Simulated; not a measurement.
# Sn2P2O6H2, PBE: a self-consistent calculation at fixed positions

Program: an electronic-structure code (development build), plane waves with its own PAW datasets. The cell is strained, with displaced atoms. It was generated, and needn't be a real material.

## Input

Lengths are in Å, energies in eV and positions fractional. Keys for the starting density, mixing and convergence are left out.

```yaml
crystal:
  lattice:
    - [4.738723, -0.038837, 4.044941]
    - [3.677779, -6.366247, -0.041788]
    - [2.469546, -0.045572, -4.07667]
  atoms:
    - { symbol: Sn, position: [0.758264, 0.272244, 0.849526] }
    - { symbol: Sn, position: [0.000228, 0.725312, 0.587741] }
    - { symbol: P, position: [0.342185, 0.273545, 0.242674] }
    - { symbol: P, position: [0.622724, 0.726351, 0.021797] }
    - { symbol: O, position: [0.616937, 0.145657, 0.207918] }
    - { symbol: O, position: [0.721108, 0.85876, 0.840862] }
    - { symbol: O, position: [0.125029, 0.446016, 0.932537] }
    - { symbol: O, position: [0.615737, 0.544025, 0.911185] }
    - { symbol: O, position: [0.414016, 0.4073, 0.459401] }
    - { symbol: O, position: [0.811832, 0.601726, 0.362669] }
    - { symbol: H, position: [0.26492, 0.141817, 0.374848] }
    - { symbol: H, position: [0.384562, 0.860655, 0.064213] }
kpoints:
  mp_grid: { grid: [4, 3, 4], shift: [0.0, 0.5, 0.0] }
magnetization:
  spin_polarized: false
scf:
  occupations: { method: fermi_dirac }
  lower_state_search: "off"
hamiltonian:
  pseudopotentials: { kind: paw }
  xc: pbe
basis:
  ecutwfc: 420
```

## Result

- Free energy: -16997.2771 eV per cell, -1416.4398 eV per atom (its zero depends on the PAW datasets)
- Energy extrapolated to zero smearing: -16997.2771 eV per cell
- Valence electrons: 76
- k-points at the start of the run: 26
- Spin: not polarised

Electrons near each atom are the smooth valence density's integral over a sphere (radii in Å: Sn 1.40, P 1.39, O 0.95, H 0.66). The spheres may overlap, only waves up to 11 Å⁻¹ are summed, and the values aren't ionic charges.

| Atom | Electrons |
|---|---|
| Sn 1 | 12.23 |
| Sn 2 | 12.26 |
| P 3 | 6.91 |
| P 4 | 8.17 |
| O 5 | 5.74 |
| O 6 | 5.90 |
| O 7 | 5.83 |
| O 8 | 5.90 |
| O 9 | 5.67 |
| O 10 | 5.83 |
| H 11 | 0.84 |
| H 12 | 0.68 |

Long-wave Fourier components of the smooth valence density, as its integral over the cell times exp(-iG·r), in electrons:

| h k l | d, Å | Re | Im |
|---|---|---|---|
| 0 1 0 | 6.323 | -16.5 | -0.19 |
| 1 1 0 | 5.564 | -4.51 | 15.4 |
| 1 0 0 | 5.495 | -1.04 | 20.8 |
| 0 1 1 | 4.439 | -4.39 | -12.4 |
| 0 0 1 | 4.378 | 5.23 | 8.73 |
| 1 0 -1 | 4.066 | -0.04 | 0.69 |
| 1 2 0 | 3.502 | 0.23 | -11.3 |
| 1 1 1 | 3.475 | 2.71 | -5.45 |
| 1 -1 0 | 3.451 | -0.40 | -9.26 |
| 1 -1 -1 | 3.432 | -2.49 | 19.6 |
| 1 1 -1 | 3.407 | 1.57 | -18.9 |
| 0 2 1 | 3.173 | -7.06 | -1.69 |
| 0 2 0 | 3.161 | -11.2 | 0.09 |
| 0 1 -1 | 3.106 | 5.22 | -5.89 |

This state isn't known to be the ground state.
